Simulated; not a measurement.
# H12Sb, a composed functional: a self-consistent calculation at fixed positions

Program: an electronic-structure code (development build), plane waves with its own PAW datasets. The cell is a known structure type with other elements put in, at an estimated volume. It was generated, and needn't be a real material.

## Input

Lengths are in Å, energies in eV and positions fractional. Keys for the starting density, mixing and convergence are left out.

```yaml
crystal:
  lattice:
    - [0.0, 2.76963, 2.76963]
    - [2.76963, 0.0, 2.76963]
    - [2.76963, 2.76963, 0.0]
  atoms:
    - { symbol: H, position: [0.0, 0.0, 0.332] }
    - { symbol: H, position: [0.332, 0.668, 0.0] }
    - { symbol: H, position: [0.0, 0.0, 0.668] }
    - { symbol: H, position: [0.668, 0.332, 0.0] }
    - { symbol: H, position: [0.332, 0.0, 0.0] }
    - { symbol: H, position: [0.0, 0.332, 0.668] }
    - { symbol: H, position: [0.668, 0.0, 0.0] }
    - { symbol: H, position: [0.0, 0.668, 0.332] }
    - { symbol: H, position: [0.332, 0.0, 0.668] }
    - { symbol: H, position: [0.0, 0.332, 0.0] }
    - { symbol: H, position: [0.668, 0.0, 0.332] }
    - { symbol: H, position: [0.0, 0.668, 0.0] }
    - { symbol: Sb, position: [0.0, 0.0, 0.0] }
kpoints:
  mp_grid: { grid: [6, 6, 6], shift: [0.0, 0.0, 0.0] }
magnetization:
  spin_polarized: false
scf:
  occupations: { method: fermi_dirac }
  lower_state_search: "off"
hamiltonian:
  pseudopotentials: { kind: paw }
  xc: { exchange: r2scan, correlation: pbe }
basis:
  ecutwfc: 500
```

## Result

- Free energy: -6625.8060 eV per cell, -509.6774 eV per atom (its zero depends on the PAW datasets)
- Energy extrapolated to zero smearing: -6625.7824 eV per cell
- Valence electrons: 27
- k-points at the start of the run: 16
- Spin: not polarised

Electrons near each atom are the smooth valence density's integral over a sphere (radii in Å: H 0.66, Sb 1.40). The spheres may overlap, only waves up to 11 Å⁻¹ are summed, and the values aren't ionic charges.

| Atom | Electrons |
|---|---|
| H 1 | 1.05 |
| H 2 | 1.05 |
| H 3 | 1.05 |
| H 4 | 1.05 |
| H 5 | 1.05 |
| H 6 | 1.05 |
| H 7 | 1.05 |
| H 8 | 1.05 |
| H 9 | 1.05 |
| H 10 | 1.05 |
| H 11 | 1.05 |
| H 12 | 1.05 |
| Sb 13 | 18.64 |

Long-wave Fourier components of the smooth valence density, as its integral over the cell times exp(-iG·r), in electrons:

| h k l | d, Å | Re | Im |
|---|---|---|---|
| 0 0 1 | 3.198 | 11.4 | 0.00 |
| 0 1 0 | 3.198 | 11.4 | 0.00 |
| 1 0 0 | 3.198 | 11.4 | 0.00 |
| 1 1 1 | 3.198 | 11.4 | 0.00 |
| 0 1 1 | 2.770 | 8.19 | 0.00 |
| 1 0 1 | 2.770 | 8.19 | 0.00 |
| 1 1 0 | 2.770 | 8.19 | 0.00 |
| 0 1 -1 | 1.958 | 4.32 | 0.00 |
| 1 0 -1 | 1.958 | 4.32 | 0.00 |
| 1 -1 0 | 1.958 | 4.32 | 0.00 |
| 1 1 2 | 1.958 | 4.32 | 0.00 |
| 1 2 1 | 1.958 | 4.32 | 0.00 |
| 2 1 1 | 1.958 | 4.32 | 0.00 |
| 1 -1 1 | 1.670 | 3.56 | 0.00 |

This state isn't known to be the ground state.
